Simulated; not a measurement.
# SSnAg4La2, PBE: a self-consistent calculation at fixed positions

Program: an electronic-structure code (development build), plane waves with its own PAW datasets. The cell is a crystal's, with a point defect. It was generated, and needn't be a real material.

## Input

Lengths are in Å, energies in eV and positions fractional. Keys for the starting density, mixing and convergence are left out.

```yaml
crystal:
  lattice:
    - [-3.446221, 0.006518, 3.447812]
    - [3.420855, -0.007958, 3.422446]
    - [-0.014476, 6.877223, -0.00144]
  atoms:
    - { symbol: S, position: [0.999235, 0.996635, 0.005728] }
    - { symbol: Sn, position: [0.501429, 0.498472, 0.500247] }
    - { symbol: Ag, position: [0.978878, 0.465308, 0.269831] }
    - { symbol: Ag, position: [0.495886, 0.002243, 0.744216] }
    - { symbol: Ag, position: [0.994972, 0.478089, 0.756406] }
    - { symbol: Ag, position: [0.496258, 0.010087, 0.256924] }
    - { symbol: La, position: [0.008265, 0.980994, 0.491148] }
    - { symbol: La, position: [0.523158, 0.512121, 0.994657] }
kpoints:
  mp_grid: { grid: [4, 4, 3], shift: [0.0, 0.5, 0.5] }
magnetization:
  spin_polarized: true
scf:
  occupations: { method: fermi_dirac }
hamiltonian:
  pseudopotentials: { kind: paw }
  xc: pbe
total_charge: -1
basis:
  ecutwfc: 420
```

## Result

- Free energy: -49774.1016 eV per cell, -6221.7627 eV per atom (its zero depends on the PAW datasets)
- Energy extrapolated to zero smearing: -49774.0437 eV per cell
- Valence electrons: 119
- k-points at the start of the run: 24
- Spin: collinear, with every site's spin moment under 0.01 μB

Electrons near each atom are the smooth valence density's integral over a sphere (radii in Å: S 1.32, Sn 1.40, Ag 1.40, La 1.40). The spheres may overlap, only waves up to 11 Å⁻¹ are summed, and the values aren't ionic charges.

| Atom | Electrons |
|---|---|
| S 1 | 5.21 |
| Sn 2 | 12.44 |
| Ag 3 | 18.32 |
| Ag 4 | 18.28 |
| Ag 5 | 18.28 |
| Ag 6 | 18.29 |
| La 7 | 8.49 |
| La 8 | 8.44 |

Long-wave Fourier components of the smooth valence density, as its integral over the cell times exp(-iG·r), in electrons:

| h k l | d, Å | Re | Im |
|---|---|---|---|
| 0 0 1 | 6.877 | -10.1 | -0.23 |
| 1 0 0 | 4.875 | -6.77 | 2.64 |
| 0 1 0 | 4.839 | -6.24 | -5.49 |
| 1 0 1 | 3.982 | 3.39 | 0.46 |
| 1 0 -1 | 3.972 | 0.47 | 1.38 |
| 0 1 -1 | 3.964 | 3.86 | 1.26 |
| 0 1 1 | 3.951 | 0.18 | -0.68 |
| 0 0 2 | 3.439 | -32.5 | 5.37 |
| 1 1 0 | 3.435 | -32.1 | -7.36 |
| 1 -1 0 | 3.433 | -32.9 | -0.54 |
| 1 -1 1 | 3.077 | -4.31 | 0.21 |
| 1 1 -1 | 3.074 | -2.13 | 0.20 |
| 1 1 1 | 3.072 | -5.14 | -1.57 |
| 1 -1 -1 | 3.067 | -2.50 | 0.79 |

This state isn't known to be the ground state.
